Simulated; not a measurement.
# Rb2Ag6Se4, r2SCAN: a self-consistent calculation at fixed positions

Program: an electronic-structure code (development build), plane waves with its own PAW datasets. The cell is a known structure type with other elements put in, at an estimated volume. It was generated, and needn't be a real material.

## Input

Lengths are in Å, energies in eV and positions fractional. Keys for the starting density, mixing and convergence are left out.

```yaml
crystal:
  lattice:
    - [0.0, 4.474703, 0.0]
    - [8.434528, -2.237352, 0.0]
    - [3.523942, 0.0, -8.461562]
  atoms:
    - { symbol: Rb, position: [0.1369, 0.2738, 0.9542] }
    - { symbol: Rb, position: [0.8631, 0.7262, 0.0458] }
    - { symbol: Ag, position: [0.5903, 0.1806, 0.3615] }
    - { symbol: Ag, position: [0.4097, 0.8194, 0.6385] }
    - { symbol: Se, position: [0.522, 0.044, 0.7704] }
    - { symbol: Se, position: [0.478, 0.956, 0.2296] }
    - { symbol: Ag, position: [0.0566, 0.1132, 0.6005] }
    - { symbol: Ag, position: [0.9434, 0.8868, 0.3995] }
    - { symbol: Se, position: [0.1945, 0.389, 0.3152] }
    - { symbol: Se, position: [0.8055, 0.611, 0.6848] }
    - { symbol: Ag, position: [0.6891, 0.3782, 0.5585] }
    - { symbol: Ag, position: [0.3109, 0.6218, 0.4415] }
kpoints:
  mp_grid: { grid: [4, 3, 2], shift: [0.5, 0.5, 0.0] }
magnetization:
  spin_polarized: false
scf:
  occupations: { method: fermi_dirac, width: 0.0533 }
  lower_state_search: "off"
hamiltonian:
  pseudopotentials: { kind: paw }
  xc: r2scan
basis:
  ecutwfc: 500
```

## Result

- Free energy: -74098.3429 eV per cell, -6174.8619 eV per atom (its zero depends on the PAW datasets)
- Energy extrapolated to zero smearing: -74098.3429 eV per cell
- Valence electrons: 196
- k-points at the start of the run: 12
- Spin: not polarised

Electrons near each atom are the smooth valence density's integral over a sphere (radii in Å: Rb 1.40, Ag 1.40, Se 1.40). The spheres may overlap, only waves up to 11 Å⁻¹ are summed, and the values aren't ionic charges.

| Atom | Electrons |
|---|---|
| Rb 1 | 7.45 |
| Rb 2 | 7.45 |
| Ag 3 | 18.01 |
| Ag 4 | 18.01 |
| Se 5 | 15.05 |
| Se 6 | 15.05 |
| Ag 7 | 18.03 |
| Ag 8 | 18.03 |
| Se 9 | 14.99 |
| Se 10 | 14.99 |
| Ag 11 | 18.01 |
| Ag 12 | 18.01 |

Long-wave Fourier components of the smooth valence density, as its integral over the cell times exp(-iG·r), in electrons:

| h k l | d, Å | Re | Im |
|---|---|---|---|
| 0 0 1 | 8.462 | -78.6 | 0.00 |
| 0 1 0 | 7.786 | 19.9 | 0.00 |
| 0 1 1 | 7.295 | -4.05 | 0.00 |
| 0 1 -1 | 4.872 | 10.3 | 0.00 |
| 0 1 2 | 4.517 | -9.28 | 0.00 |
| 1 -1 0 | 4.301 | -18.0 | 0.00 |
| 1 0 0 | 4.301 | -18.0 | 0.00 |
| 0 0 2 | 4.231 | -6.77 | 0.00 |
| 0 2 1 | 4.203 | 23.4 | 0.00 |
| 1 0 1 | 4.010 | -10.4 | 0.00 |
| 1 -1 -1 | 4.010 | -10.4 | 0.00 |
| 0 2 0 | 3.893 | 2.13 | 0.00 |
| 1 0 -1 | 3.679 | 18.1 | 0.00 |
| 1 -1 1 | 3.679 | 18.1 | 0.00 |

This state isn't known to be the ground state.
